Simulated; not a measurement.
# CsCl, r2SCAN: a self-consistent calculation at fixed positions

Program: an electronic-structure code (development build), plane waves with its own PAW datasets. The cell is a known structure type with other elements put in, then strained and with its atoms displaced. It was generated, and needn't be a real material.

## Input

Lengths are in Å, energies in eV and positions fractional. Keys for the starting density, mixing and convergence are left out.

```yaml
crystal:
  lattice:
    - [4.33547, 0.020888, 0.01481]
    - [0.020888, 4.233407, -0.042767]
    - [0.01481, -0.042767, 4.296389]
  atoms:
    - { symbol: Cs, position: [0.975804, 0.074876, 0.010176] }
    - { symbol: Cl, position: [0.528885, 0.523064, 0.506532] }
kpoints:
  mp_grid: { grid: [4, 4, 4], shift: [0.0, 0.0, 0.5] }
magnetization:
  spin_polarized: false
scf:
  occupations: { method: fermi_dirac, width: 0.1389 }
  lower_state_search: "off"
hamiltonian:
  pseudopotentials: { kind: paw }
  xc: r2scan
basis:
  ecutwfc: 500
```

## Result

- Free energy: -6773.8692 eV per cell, -3386.9346 eV per atom (its zero depends on the PAW datasets)
- Energy extrapolated to zero smearing: -6773.8692 eV per cell
- Valence electrons: 16
- k-points at the start of the run: 32
- Spin: not polarised

Electrons near each atom are the smooth valence density's integral over a sphere (radii in Å: Cs 1.40, Cl 1.28). The spheres may overlap, only waves up to 11 Å⁻¹ are summed, and the values aren't ionic charges.

| Atom | Electrons |
|---|---|
| Cs 1 | 6.68 |
| Cl 2 | 6.20 |

Long-wave Fourier components of the smooth valence density, as its integral over the cell times exp(-iG·r), in electrons:

| h k l | d, Å | Re | Im |
|---|---|---|---|
| 1 0 0 | 4.335 | -0.14 | 1.72 |
| 0 0 1 | 4.296 | -0.19 | -0.11 |
| 0 1 0 | 4.233 | -0.68 | -1.50 |
| 1 0 1 | 3.062 | 6.67 | -0.54 |
| 0 1 -1 | 3.046 | 6.44 | -1.59 |
| 1 1 0 | 3.044 | 6.36 | -2.13 |
| 1 0 -1 | 3.041 | 6.58 | 0.14 |
| 1 -1 0 | 3.014 | 6.03 | 1.61 |
| 0 1 1 | 2.985 | 6.01 | -2.15 |
| 1 1 -1 | 2.495 | -0.59 | 0.23 |
| 1 -1 1 | 2.490 | -0.90 | 1.18 |
| 1 1 1 | 2.472 | -0.60 | 0.20 |
| 1 -1 -1 | 2.445 | -1.02 | 1.11 |
| 2 0 0 | 2.168 | 2.60 | -0.33 |

This state isn't known to be the ground state.
